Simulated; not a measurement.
# S4Sb4I4, r2SCAN: a self-consistent calculation at fixed positions

Program: an electronic-structure code (development build), plane waves with its own PAW datasets. The cell is a slab in vacuum. It was generated, and needn't be a real material.

## Input

Lengths are in Å, energies in eV and positions fractional. Keys for the starting density, mixing and convergence are left out.

```yaml
crystal:
  lattice:
    - [9.73341, 0.0, 0.0]
    - [-0.07824, -8.257601, 0.0]
    - [0.0, 0.0, 11.14435]
  atoms:
    - { symbol: S, position: [0.053111, 0.837806, 0.087534] }
    - { symbol: S, position: [0.945996, 0.168472, 0.274303] }
    - { symbol: S, position: [0.431526, 0.33109, 0.097028] }
    - { symbol: S, position: [0.540543, 0.651427, 0.289576] }
    - { symbol: Sb, position: [0.129311, 0.134514, 0.10856] }
    - { symbol: Sb, position: [0.860608, 0.873729, 0.2764] }
    - { symbol: Sb, position: [0.378536, 0.644198, 0.08481] }
    - { symbol: Sb, position: [0.643832, 0.408896, 0.29223] }
    - { symbol: I, position: [0.801214, 0.528488, 0.101797] }
    - { symbol: I, position: [0.175174, 0.492703, 0.253593] }
    - { symbol: I, position: [0.674492, 0.998255, 0.100388] }
    - { symbol: I, position: [0.282287, 0.977325, 0.272152] }
kpoints:
  mp_grid: { grid: [2, 2, 1], shift: [0.5, 0.5, 0.0] }
magnetization:
  spin_polarized: false
scf:
  occupations: { method: fermi_dirac }
  lower_state_search: "off"
hamiltonian:
  pseudopotentials: { kind: paw }
  xc: r2scan
basis:
  ecutwfc: 500
```

## Result

- Free energy: -59730.4481 eV per cell, -4977.5373 eV per atom (its zero depends on the PAW datasets)
- Energy extrapolated to zero smearing: -59730.3920 eV per cell
- Valence electrons: 152
- k-points at the start of the run: 2
- Spin: not polarised

Electrons near each atom are the smooth valence density's integral over a sphere (radii in Å: S 1.32, Sb 1.40, I 1.40). The spheres may overlap, only waves up to 11 Å⁻¹ are summed, and the values aren't ionic charges.

| Atom | Electrons |
|---|---|
| S 1 | 5.16 |
| S 2 | 5.23 |
| S 3 | 5.09 |
| S 4 | 5.36 |
| Sb 5 | 12.91 |
| Sb 6 | 12.79 |
| Sb 7 | 12.73 |
| Sb 8 | 13.00 |
| I 9 | 15.07 |
| I 10 | 15.03 |
| I 11 | 15.04 |
| I 12 | 15.10 |

Long-wave Fourier components of the smooth valence density, as its integral over the cell times exp(-iG·r), in electrons:

| h k l | d, Å | Re | Im |
|---|---|---|---|
| 0 0 1 | 11.144 | 48.1 | -113 |
| 1 0 0 | 9.733 | 1.68 | 0.47 |
| 0 1 0 | 8.258 | -1.43 | 6.78 |
| 1 0 1 | 7.331 | -2.78 | -2.08 |
| 1 0 -1 | 7.331 | 0.60 | 5.53 |
| 0 1 1 | 6.635 | 4.15 | 4.13 |
| 0 1 -1 | 6.635 | -3.53 | 2.36 |
| 1 -1 0 | 6.326 | 15.6 | -0.14 |
| 1 1 0 | 6.268 | 9.95 | -7.47 |
| 0 0 2 | 5.572 | -38.5 | -40.6 |
| 1 -1 1 | 5.502 | 1.30 | -5.19 |
| 1 -1 -1 | 5.502 | 5.19 | 18.2 |
| 1 1 1 | 5.463 | -6.56 | -8.77 |
| 1 1 -1 | 5.463 | 3.90 | 4.98 |

This state isn't known to be the ground state.
